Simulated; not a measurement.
# Cd6Zr2, r2SCAN: a self-consistent calculation at fixed positions

Program: an electronic-structure code (development build), plane waves with its own PAW datasets. The cell is strained, with displaced atoms. It was generated, and needn't be a real material.

## Input

Lengths are in Å, energies in eV and positions fractional. Keys for the starting density, mixing and convergence are left out.

```yaml
crystal:
  lattice:
    - [4.498893, -0.010323, 0.018247]
    - [-0.010323, 4.283457, 0.101246]
    - [0.035601, 0.197535, 8.507899]
  atoms:
    - { symbol: Cd, position: [0.04367, 0.561362, 0.251167] }
    - { symbol: Cd, position: [0.041408, 0.482768, 0.711535] }
    - { symbol: Cd, position: [0.535233, 0.96863, 0.291057] }
    - { symbol: Cd, position: [0.495893, 0.948382, 0.728438] }
    - { symbol: Cd, position: [0.500212, 0.484059, 0.993333] }
    - { symbol: Cd, position: [0.541897, 0.538051, 0.520576] }
    - { symbol: Zr, position: [0.001071, 0.03292, 0.027705] }
    - { symbol: Zr, position: [0.963854, 0.986249, 0.519] }
kpoints:
  mp_grid: { grid: [4, 4, 2], shift: [0.5, 0.5, 0.0] }
magnetization:
  spin_polarized: false
scf:
  occupations: { method: fermi_dirac, width: 0.0524 }
  lower_state_search: "off"
hamiltonian:
  pseudopotentials: { kind: paw }
  xc: r2scan
basis:
  ecutwfc: 500
```

## Result

- Free energy: -57997.5975 eV per cell, -7249.6997 eV per atom (its zero depends on the PAW datasets)
- Energy extrapolated to zero smearing: -57997.5681 eV per cell
- Valence electrons: 144
- k-points at the start of the run: 16
- Spin: not polarised

Electrons near each atom are the smooth valence density's integral over a sphere (radii in Å: Cd 1.40, Zr 1.40). The spheres may overlap, only waves up to 11 Å⁻¹ are summed, and the values aren't ionic charges.

| Atom | Electrons |
|---|---|
| Cd 1 | 18.94 |
| Cd 2 | 19.03 |
| Cd 3 | 18.96 |
| Cd 4 | 18.99 |
| Cd 5 | 18.82 |
| Cd 6 | 19.12 |
| Zr 7 | 9.86 |
| Zr 8 | 10.18 |

Long-wave Fourier components of the smooth valence density, as the integral over the cell of the density times exp(-iG·r), in electrons:

| h k l | d, Å | Re | Im |
|---|---|---|---|
| 0 0 1 | 8.501 | -12.0 | 2.54 |
| 1 0 0 | 4.499 | -16.5 | 0.70 |
| 0 1 0 | 4.280 | -15.6 | 13.9 |
| 0 0 2 | 4.250 | -12.8 | -11.2 |
| 1 0 1 | 3.990 | 4.35 | -9.87 |
| 1 0 -1 | 3.962 | -0.98 | -1.50 |
| 0 1 1 | 3.897 | 1.91 | -12.2 |
| 0 1 -1 | 3.753 | -7.50 | -4.70 |
| 1 -1 0 | 3.109 | -12.9 | 13.4 |
| 1 0 2 | 3.103 | -17.3 | -0.81 |
| 1 1 0 | 3.093 | -13.8 | 1.53 |
| 0 1 2 | 3.089 | -14.9 | -1.13 |
| 1 0 -2 | 3.077 | -13.3 | 19.5 |
| 0 1 -2 | 2.948 | -14.2 | -16.9 |

This state isn't known to be the ground state.
